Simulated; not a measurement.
# ZnYb, PBE: a self-consistent calculation at fixed positions

Program: an electronic-structure code (development build), plane waves with its own PAW datasets. The cell matches entry 1523386 of the Crystallography Open Database, at 1.049 times its volume per atom.

## Input

Lengths are in Å, energies in eV and positions fractional. Keys for the starting density, mixing and convergence are left out.

```yaml
crystal:
  lattice:
    - [3.687233, 0.0, 0.0]
    - [0.0, 3.687233, 0.0]
    - [0.0, 0.0, 3.687233]
  atoms:
    - { symbol: Zn, position: [0.5, 0.5, 0.5] }
    - { symbol: Yb, position: [0.0, 0.0, 0.0] }
kpoints:
  mp_grid: { grid: [5, 5, 5], shift: [0.0, 0.0, 0.0] }
magnetization:
  spin_polarized: false
scf:
  occupations: { method: fermi_dirac }
  lower_state_search: "off"
hamiltonian:
  pseudopotentials: { kind: paw }
  xc: pbe
basis:
  ecutwfc: 420
```

## Result

- Free energy: -17114.7293 eV per cell, -8557.3647 eV per atom (its zero depends on the PAW datasets)
- Energy extrapolated to zero smearing: -17114.6779 eV per cell
- Valence electrons: 36
- k-points at the start of the run: 10
- Spin: not polarised

Electrons near each atom are the smooth valence density's integral over a sphere (radii in Å: Zn 1.40, Yb 1.40). The spheres may overlap, only waves up to 11 Å⁻¹ are summed, and the values aren't ionic charges.

| Atom | Electrons |
|---|---|
| Zn 1 | 11.13 |
| Yb 2 | 21.96 |

Long-wave Fourier components of the smooth valence density, as its integral over the cell times exp(-iG·r), in electrons:

| h k l | d, Å | Re | Im |
|---|---|---|---|
| 0 0 1 | 3.687 | 8.88 | 0.00 |
| 0 1 0 | 3.687 | 8.88 | 0.00 |
| 1 0 0 | 3.687 | 8.88 | 0.00 |
| 0 1 1 | 2.607 | 22.7 | 0.00 |
| 0 1 -1 | 2.607 | 22.7 | 0.00 |
| 1 0 1 | 2.607 | 22.7 | 0.00 |
| 1 0 -1 | 2.607 | 22.7 | 0.00 |
| 1 1 0 | 2.607 | 22.7 | 0.00 |
| 1 -1 0 | 2.607 | 22.7 | 0.00 |
| 1 1 1 | 2.129 | 6.15 | 0.00 |
| 1 1 -1 | 2.129 | 6.15 | 0.00 |
| 1 -1 1 | 2.129 | 6.15 | 0.00 |
| 1 -1 -1 | 2.129 | 6.15 | 0.00 |
| 0 0 2 | 1.844 | 16.8 | 0.00 |

This state isn't known to be the ground state.
